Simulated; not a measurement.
# O8B4S2La2, a composed functional: a self-consistent calculation at fixed positions

Program: an electronic-structure code (development build), plane waves with its own PAW datasets. The cell is a known structure type with other elements put in, then strained and with its atoms displaced. It was generated, and needn't be a real material.

## Input

Lengths are in Å, energies in eV and positions fractional. Keys for the starting density, mixing and convergence are left out.

```yaml
crystal:
  lattice:
    - [4.231396, 0.06503, 0.00658]
    - [2.129129, 6.299489, -0.009718]
    - [0.139138, 1.130041, 8.079093]
  atoms:
    - { symbol: O, position: [0.53962, 0.637131, 0.189303] }
    - { symbol: O, position: [0.506853, 0.362821, 0.814102] }
    - { symbol: B, position: [0.440015, 0.428219, 0.162828] }
    - { symbol: B, position: [0.492296, 0.591184, 0.797245] }
    - { symbol: O, position: [0.65262, 0.225863, 0.213484] }
    - { symbol: O, position: [0.3638, 0.777925, 0.80074] }
    - { symbol: B, position: [0.848893, 0.641344, 0.154393] }
    - { symbol: B, position: [0.171993, 0.359089, 0.853051] }
    - { symbol: O, position: [0.113838, 0.464094, 0.167926] }
    - { symbol: O, position: [0.875747, 0.539931, 0.804064] }
    - { symbol: O, position: [0.835999, 0.872238, 0.086332] }
    - { symbol: O, position: [0.16947, 0.157479, 0.922989] }
    - { symbol: S, position: [0.86553, 0.806537, 0.460125] }
    - { symbol: S, position: [0.108443, 0.190474, 0.538901] }
    - { symbol: La, position: [0.22059, 0.023625, 0.230513] }
    - { symbol: La, position: [0.782009, 0.986293, 0.75571] }
kpoints:
  mp_grid: { grid: [5, 3, 3], shift: [0.5, 0.5, 0.0] }
magnetization:
  spin_polarized: false
scf:
  occupations: { method: fermi_dirac, width: 0.1112 }
  lower_state_search: "off"
hamiltonian:
  pseudopotentials: { kind: paw }
  xc: { exchange: pbe, correlation: lda }
basis:
  ecutwfc: 420
```

## Result

- Free energy: -19724.8805 eV per cell, -1232.8050 eV per atom (its zero depends on the PAW datasets)
- Energy extrapolated to zero smearing: -19724.7513 eV per cell
- Valence electrons: 94
- k-points at the start of the run: 23
- Spin: not polarised

Electrons near each atom are the smooth valence density's integral over a sphere (radii in Å: O 0.95, B 1.15, S 1.32, La 1.40). The spheres may overlap, only waves up to 11 Å⁻¹ are summed, and the values aren't ionic charges.

| Atom | Electrons |
|---|---|
| O 1 | 5.97 |
| O 2 | 5.94 |
| B 3 | 4.88 |
| B 4 | 5.36 |
| O 5 | 5.91 |
| O 6 | 6.09 |
| B 7 | 5.15 |
| B 8 | 4.77 |
| O 9 | 6.17 |
| O 10 | 5.93 |
| O 11 | 5.74 |
| O 12 | 5.86 |
| S 13 | 5.19 |
| S 14 | 5.23 |
| La 15 | 8.19 |
| La 16 | 8.19 |

Long-wave Fourier components of the smooth valence density, as its integral over the cell times exp(-iG·r), in electrons:

| h k l | d, Å | Re | Im |
|---|---|---|---|
| 0 0 1 | 8.081 | 18.6 | 0.16 |
| 0 1 0 | 6.208 | 3.81 | -0.80 |
| 0 1 1 | 5.283 | -5.46 | -1.56 |
| 0 1 -1 | 4.628 | -5.33 | 0.05 |
| 0 0 2 | 4.041 | -25.6 | -2.00 |
| 1 1 0 | 4.023 | -2.74 | -0.84 |
| 1 0 0 | 3.986 | 2.63 | 1.68 |
| 1 1 1 | 3.693 | -0.16 | 0.92 |
| 0 1 2 | 3.619 | 9.89 | -1.05 |
| 1 0 -1 | 3.613 | -2.05 | -0.92 |
| 1 0 1 | 3.538 | -3.48 | -2.17 |
| 1 1 -1 | 3.516 | -2.29 | -0.72 |
| 0 1 -2 | 3.193 | 3.93 | -0.76 |
| 0 2 0 | 3.104 | 0.67 | -0.40 |

This state isn't known to be the ground state.
